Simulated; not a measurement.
# YSn3, a composed functional: a self-consistent calculation at fixed positions

Program: an electronic-structure code (development build), plane waves with its own PAW datasets. The cell is a known structure type with other elements put in, at an estimated volume. It was generated, and needn't be a real material.

## Input

Lengths are in Å, energies in eV and positions fractional. Keys for the starting density, mixing and convergence are left out.

```yaml
crystal:
  lattice:
    - [4.647356, 0.0, 0.0]
    - [0.0, 4.647356, 0.0]
    - [0.0, 0.0, 4.647356]
  atoms:
    - { symbol: "Y", position: [0.0, 0.0, 0.0] }
    - { symbol: Sn, position: [0.0, 0.5, 0.5] }
    - { symbol: Sn, position: [0.5, 0.0, 0.5] }
    - { symbol: Sn, position: [0.5, 0.5, 0.0] }
kpoints:
  mp_grid: { grid: [2, 2, 2], shift: [0, 0, 0] }
magnetization:
  spin_polarized: false
scf:
  occupations: { method: gaussian, width: 0.046 }
hamiltonian:
  pseudopotentials: { kind: paw }
  xc:
    exchange: pbe
    correlation: pbe
    exx: { coeff: 0.347, omega: 0.196 }
basis:
  ecutwfc: 420
```

## Result

The hybrid ran on the mesh above. Its free energy and density were then corrected to a 4×4×4 mesh, by adding the change that a PBE run showed between the two meshes.

- Free energy: -21943.7771 eV per cell, -5485.9443 eV per atom (its zero depends on the PAW datasets)
- Valence electrons: 53
- k-points at the start of the run: 4
- Spin: not polarised

Electrons near each atom are the smooth valence density's integral over a sphere (radii in Å: Y 1.40, Sn 1.40). The spheres may overlap, only waves up to 11 Å⁻¹ are summed, and the values aren't ionic charges.

| Atom | Electrons |
|---|---|
| Y 1 | 8.81 |
| Sn 2 | 12.23 |
| Sn 3 | 12.23 |
| Sn 4 | 12.23 |

Long-wave Fourier components of the smooth valence density, as its integral over the cell times exp(-iG·r), in electrons:

| h k l | d, Å | Re | Im |
|---|---|---|---|
| 0 0 1 | 4.647 | -3.22 | 0.00 |
| 0 1 0 | 4.647 | -3.22 | 0.00 |
| 1 0 0 | 4.647 | -3.22 | 0.00 |
| 0 1 1 | 3.286 | -3.11 | 0.00 |
| 0 1 -1 | 3.286 | -3.11 | 0.00 |
| 1 0 1 | 3.286 | -3.11 | 0.00 |
| 1 0 -1 | 3.286 | -3.11 | 0.00 |
| 1 1 0 | 3.286 | -3.11 | 0.00 |
| 1 -1 0 | 3.286 | -3.11 | 0.00 |
| 1 1 1 | 2.683 | 26.5 | 0.00 |
| 1 1 -1 | 2.683 | 26.5 | 0.00 |
| 1 -1 1 | 2.683 | 26.5 | 0.00 |
| 1 -1 -1 | 2.683 | 26.5 | 0.00 |
| 0 0 2 | 2.324 | 22.5 | 0.00 |

This state isn't known to be the ground state.
